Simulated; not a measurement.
# Na11Cl12, r2SCAN: a self-consistent calculation at fixed positions

Program: an electronic-structure code (development build), plane waves with its own PAW datasets. The cell is a crystal's, with a point defect. It was generated, and needn't be a real material.

## Input

Lengths are in Å, energies in eV and positions fractional. Keys for the starting density, mixing and convergence are left out.

```yaml
crystal:
  lattice:
    - [0.0, 5.70148253, 5.70148253]
    - [5.70148253, 0.0, 5.70148253]
    - [8.55222379, 8.55222379, 0.0]
  atoms:
    - { symbol: Na, position: [0.0, 0.0, 0.333333333] }
    - { symbol: Na, position: [0.0, 0.0, 0.666666667] }
    - { symbol: Na, position: [0.0, 0.5, 0.0] }
    - { symbol: Na, position: [0.0, 0.5, 0.333333333] }
    - { symbol: Na, position: [0.0, 0.5, 0.666666667] }
    - { symbol: Na, position: [0.5, 0.0, 0.0] }
    - { symbol: Na, position: [0.5, 0.0, 0.333333333] }
    - { symbol: Na, position: [0.5, 0.0, 0.666666667] }
    - { symbol: Na, position: [0.5, 0.5, 0.0] }
    - { symbol: Na, position: [0.5, 0.5, 0.333333333] }
    - { symbol: Na, position: [0.5, 0.5, 0.666666667] }
    - { symbol: Cl, position: [0.25, 0.25, 0.166666667] }
    - { symbol: Cl, position: [0.25, 0.25, 0.5] }
    - { symbol: Cl, position: [0.25, 0.25, 0.833333333], spin: 0.1667 }
    - { symbol: Cl, position: [0.25, 0.75, 0.166666667], spin: 0.1667 }
    - { symbol: Cl, position: [0.25, 0.75, 0.5] }
    - { symbol: Cl, position: [0.25, 0.75, 0.833333333], spin: 0.1667 }
    - { symbol: Cl, position: [0.75, 0.25, 0.166666667], spin: 0.1667 }
    - { symbol: Cl, position: [0.75, 0.25, 0.5] }
    - { symbol: Cl, position: [0.75, 0.25, 0.833333333], spin: 0.1667 }
    - { symbol: Cl, position: [0.75, 0.75, 0.166666667], spin: 0.1667 }
    - { symbol: Cl, position: [0.75, 0.75, 0.5] }
    - { symbol: Cl, position: [0.75, 0.75, 0.833333333] }
kpoints:
  mp_grid: { grid: [3, 3, 2], shift: [0.5, 0.5, 0.0] }
magnetization:
  spin_polarized: true
scf:
  occupations: { method: fermi_dirac, width: 0.0194 }
hamiltonian:
  pseudopotentials: { kind: paw }
  xc: r2scan
basis:
  ecutwfc: 500
```

## Result

- Free energy: -29421.6125 eV per cell, -1279.2005 eV per atom (its zero depends on the PAW datasets)
- Energy extrapolated to zero smearing: -29421.6002 eV per cell
- Valence electrons: 183
- k-points at the start of the run: 8
- Spin: collinear
- Total spin moment of the cell: about 1.0 μB

Electrons near each atom are the smooth valence density's integral over a sphere (radii in Å: Na 1.40, Cl 1.28). The spheres may overlap, only waves up to 11 Å⁻¹ are summed, and the values aren't ionic charges. The spin moments are the program's own, from other spheres that don't overlap.

| Atom | Electrons | Spin moment, μB |
|---|---|---|
| Na 1 | 8.22 | 0.00 |
| Na 2 | 8.22 | 0.00 |
| Na 3 | 8.22 | 0.00 |
| Na 4 | 8.22 | 0.00 |
| Na 5 | 8.22 | 0.00 |
| Na 6 | 8.22 | 0.00 |
| Na 7 | 8.22 | 0.00 |
| Na 8 | 8.22 | 0.00 |
| Na 9 | 8.22 | 0.00 |
| Na 10 | 8.23 | 0.00 |
| Na 11 | 8.23 | 0.00 |
| Cl 12 | 6.24 | 0.02 |
| Cl 13 | 6.24 | 0.01 |
| Cl 14 | 6.18 | 0.13 |
| Cl 15 | 6.18 | 0.14 |
| Cl 16 | 6.24 | 0.01 |
| Cl 17 | 6.18 | 0.14 |
| Cl 18 | 6.18 | 0.14 |
| Cl 19 | 6.24 | 0.01 |
| Cl 20 | 6.18 | 0.14 |
| Cl 21 | 6.18 | 0.13 |
| Cl 22 | 6.24 | 0.01 |
| Cl 23 | 6.24 | 0.02 |

Long-wave Fourier components of the smooth valence density, as its integral over the cell times exp(-iG·r), in electrons:

| h k l | d, Å | Re | Im |
|---|---|---|---|
| 0 0 1 | 9.875 | -8.54 | 0.00 |
| 1 1 1 | 6.983 | -8.20 | 0.00 |
| 1 0 0 | 6.583 | -8.12 | 0.00 |
| 0 1 0 | 6.583 | -8.12 | 0.00 |
| 1 0 1 | 6.583 | -8.13 | 0.00 |
| 0 1 1 | 6.583 | -8.13 | 0.00 |
| 1 1 0 | 5.702 | -7.94 | 0.00 |
| 1 1 2 | 5.702 | -7.90 | 0.00 |
| 0 0 2 | 4.938 | -7.64 | 0.00 |
| 1 0 -1 | 4.790 | -7.59 | 0.00 |
| 0 1 -1 | 4.790 | -7.59 | 0.00 |
| 0 1 2 | 4.790 | -7.65 | 0.00 |
| 1 0 2 | 4.790 | -7.65 | 0.00 |
| 1 -1 0 | 4.032 | -7.26 | 0.00 |

This state isn't known to be the ground state.
